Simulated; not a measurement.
# As4Np2, a composed functional: a self-consistent calculation at fixed positions

Program: an electronic-structure code (development build), plane waves with its own PAW datasets. The cell is a known structure type with other elements put in, at an estimated volume. It was generated, and needn't be a real material.

## Input

Lengths are in Å, energies in eV and positions fractional. Keys for the starting density, mixing and convergence are left out.

```yaml
crystal:
  lattice:
    - [3.989172, 0.0, 0.0]
    - [0.0, 3.989172, 0.0]
    - [0.0, 0.0, 8.170363]
  atoms:
    - { symbol: As, position: [0.0, 0.5, 0.33] }
    - { symbol: As, position: [0.5, 0.0, 0.67] }
    - { symbol: As, position: [0.0, 0.0, 0.0] }
    - { symbol: As, position: [0.5, 0.5, 0.0] }
    - { symbol: Np, position: [0.0, 0.5, 0.735] }
    - { symbol: Np, position: [0.5, 0.0, 0.265] }
kpoints:
  mp_grid: { grid: [5, 5, 3], shift: [0.0, 0.0, 0.0] }
magnetization:
  spin_polarized: false
scf:
  occupations: { method: fermi_dirac }
  lower_state_search: "off"
hamiltonian:
  pseudopotentials: { kind: paw }
  xc: { exchange: { b88: 0.73, slater: 0.27 }, correlation: lda }
basis:
  ecutwfc: 420
```

## Result

- Free energy: -48635.6090 eV per cell, -8105.9348 eV per atom (its zero depends on the PAW datasets)
- Energy extrapolated to zero smearing: -48635.2306 eV per cell
- Valence electrons: 90
- k-points at the start of the run: 12
- Spin: not polarised

Electrons near each atom are the smooth valence density's integral over a sphere (radii in Å: As 1.40, Np 1.40). The spheres may overlap, only waves up to 11 Å⁻¹ are summed, and the values aren't ionic charges.

| Atom | Electrons |
|---|---|
| As 1 | 14.21 |
| As 2 | 14.21 |
| As 3 | 14.16 |
| As 4 | 14.16 |
| Np 5 | 12.12 |
| Np 6 | 12.12 |

Long-wave Fourier components of the smooth valence density, as the integral over the cell of the density times exp(-iG·r), in electrons:

| h k l | d, Å | Re | Im |
|---|---|---|---|
| 0 0 1 | 8.170 | 12.1 | 0.00 |
| 0 0 2 | 4.085 | -7.32 | 0.00 |
| 0 1 1 | 3.585 | 0.00 | 3.50 |
| 0 1 -1 | 3.585 | 0.00 | -3.50 |
| 1 0 1 | 3.585 | 0.00 | -3.50 |
| 1 0 -1 | 3.585 | 0.00 | 3.50 |
| 0 1 2 | 2.854 | 0.00 | -14.4 |
| 0 1 -2 | 2.854 | 0.00 | 14.4 |
| 1 0 2 | 2.854 | 0.00 | 14.4 |
| 1 0 -2 | 2.854 | 0.00 | -14.4 |
| 1 1 0 | 2.821 | -11.7 | 0.00 |
| 1 -1 0 | 2.821 | -11.7 | 0.00 |
| 0 0 3 | 2.724 | 40.7 | 0.00 |
| 1 1 1 | 2.666 | 28.4 | 0.00 |

This state isn't known to be the ground state.
